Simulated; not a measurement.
# Sr2Cl4O8, PBE: a self-consistent calculation at fixed positions

Program: an electronic-structure code (development build), plane waves with its own PAW datasets. The cell is a slab in vacuum. It was generated, and needn't be a real material.

## Input

Lengths are in Å, energies in eV and positions fractional. Keys for the starting density, mixing and convergence are left out.

```yaml
crystal:
  lattice:
    - [10.908734, 0.0, 0.0]
    - [0.116714, -6.087266, 0.0]
    - [0.0, 0.0, 13.21873]
  atoms:
    - { symbol: Sr, position: [0.16467, 0.744915, 0.204134] }
    - { symbol: Sr, position: [0.382588, 0.255749, 0.066043] }
    - { symbol: Cl, position: [0.503174, 0.743644, 0.215604] }
    - { symbol: Cl, position: [0.839877, 0.736374, 0.201046] }
    - { symbol: Cl, position: [0.04658, 0.247062, 0.061698] }
    - { symbol: Cl, position: [0.724644, 0.249343, 0.072371] }
    - { symbol: O, position: [0.398015, 0.895143, 0.191326] }
    - { symbol: O, position: [0.946375, 0.89888, 0.204752] }
    - { symbol: O, position: [0.255017, 0.599122, 0.028762] }
    - { symbol: O, position: [0.522457, 0.591956, 0.118636] }
    - { symbol: O, position: [0.166326, 0.104956, 0.07654] }
    - { symbol: O, position: [0.609298, 0.10476, 0.066244] }
    - { symbol: O, position: [0.304623, 0.390461, 0.250499] }
    - { symbol: O, position: [0.02516, 0.398792, 0.158948] }
kpoints:
  mp_grid: { grid: [2, 3, 1], shift: [0.0, 0.0, 0.0] }
magnetization:
  spin_polarized: false
scf:
  occupations: { method: fermi_dirac }
  lower_state_search: "off"
hamiltonian:
  pseudopotentials: { kind: paw }
  xc: pbe
basis:
  ecutwfc: 420
```

## Result

- Free energy: -15930.7202 eV per cell, -1137.9086 eV per atom (its zero depends on the PAW datasets)
- Energy extrapolated to zero smearing: -15930.3246 eV per cell
- Valence electrons: 96
- k-points at the start of the run: 4
- Spin: not polarised

Electrons near each atom are the smooth valence density's integral over a sphere (radii in Å: Sr 1.40, Cl 1.28, O 0.95). The spheres may overlap, only waves up to 11 Å⁻¹ are summed, and the values aren't ionic charges.

| Atom | Electrons |
|---|---|
| Sr 1 | 7.96 |
| Sr 2 | 7.98 |
| Cl 3 | 7.51 |
| Cl 4 | 6.75 |
| Cl 5 | 7.23 |
| Cl 6 | 6.70 |
| O 7 | 5.85 |
| O 8 | 5.75 |
| O 9 | 5.34 |
| O 10 | 5.67 |
| O 11 | 5.76 |
| O 12 | 5.72 |
| O 13 | 5.31 |
| O 14 | 5.66 |

Long-wave Fourier components of the smooth valence density, as its integral over the cell times exp(-iG·r), in electrons:

| h k l | d, Å | Re | Im |
|---|---|---|---|
| 0 0 1 | 13.219 | 54.9 | -63.7 |
| 1 0 0 | 10.907 | -2.84 | -18.2 |
| 1 0 1 | 8.413 | -14.4 | -9.23 |
| 1 0 -1 | 8.413 | 8.04 | -9.40 |
| 0 0 2 | 6.609 | -7.83 | -53.8 |
| 0 1 0 | 6.087 | -1.75 | -0.74 |
| 1 0 2 | 5.652 | -10.5 | 2.48 |
| 1 0 -2 | 5.652 | 1.14 | 0.06 |
| 0 1 1 | 5.529 | 9.55 | -10.9 |
| 0 1 -1 | 5.529 | -9.63 | -12.8 |
| 2 0 0 | 5.453 | 3.99 | 0.22 |
| 1 1 0 | 5.359 | 1.09 | 5.31 |
| 1 -1 0 | 5.273 | 1.87 | 8.16 |
| 2 0 1 | 5.041 | 5.49 | -12.8 |

This state isn't known to be the ground state.
